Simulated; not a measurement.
# MnSnIr, PBE: a self-consistent calculation at fixed positions

Program: an electronic-structure code (development build), plane waves with its own PAW datasets. The cell is disordered. It was generated, and needn't be a real material.

## Input

Lengths are in Å, energies in eV and positions fractional. Keys for the starting density, mixing and convergence are left out.

```yaml
crystal:
  lattice:
    - [4.226133, -0.188784, 0.017653]
    - [-0.21867, 3.826723, -2.535212]
    - [-0.074362, 1.089768, 3.449241]
  atoms:
    - { symbol: Mn, position: [0.167564, 0.836079, 0.401724] }
    - { symbol: Sn, position: [0.619734, 0.670379, 0.851161] }
    - { symbol: Ir, position: [0.960189, 0.243501, 0.034687] }
kpoints:
  mp_grid: { grid: [4, 4, 5], shift: [0.0, 0.5, 0.5] }
magnetization:
  spin_polarized: false
scf:
  occupations: { method: fermi_dirac }
  lower_state_search: "off"
hamiltonian:
  pseudopotentials: { kind: paw }
  xc: pbe
basis:
  ecutwfc: 420
```

## Result

- Free energy: -21855.1490 eV per cell, -7285.0497 eV per atom (its zero depends on the PAW datasets)
- Energy extrapolated to zero smearing: -21855.0236 eV per cell
- Valence electrons: 46
- k-points at the start of the run: 40
- Spin: not polarised

Electrons near each atom are the smooth valence density's integral over a sphere (radii in Å: Mn 1.40, Sn 1.40, Ir 1.40). The spheres may overlap, only waves up to 11 Å⁻¹ are summed, and the values aren't ionic charges.

| Atom | Electrons |
|---|---|
| Mn 1 | 14.18 |
| Sn 2 | 12.20 |
| Ir 3 | 15.65 |

Long-wave Fourier components of the smooth valence density, as the integral over the cell of the density times exp(-iG·r), in electrons:

| h k l | d, Å | Re | Im |
|---|---|---|---|
| 0 1 0 | 4.398 | 1.89 | 6.74 |
| 1 0 0 | 4.208 | 10.9 | -0.43 |
| 0 0 1 | 3.474 | 7.29 | -1.63 |
| 1 -1 0 | 3.203 | 0.65 | 3.65 |
| 0 1 -1 | 3.191 | -3.55 | -6.78 |
| 1 1 0 | 2.900 | 10.9 | -16.9 |
| 1 0 -1 | 2.756 | 9.89 | 21.3 |
| 1 0 1 | 2.608 | -7.08 | 2.96 |
| 1 -1 1 | 2.568 | 1.23 | 24.1 |
| 1 1 -1 | 2.518 | -9.82 | -4.20 |
| 0 1 1 | 2.419 | -7.16 | -15.6 |
| 0 2 0 | 2.199 | -13.8 | 1.71 |
| 1 -1 -1 | 2.187 | 9.40 | 6.03 |
| 0 2 -1 | 2.147 | -12.8 | -10.2 |

This state isn't known to be the ground state. Spin polarisation was switched off, and a magnetic state may lie much lower.
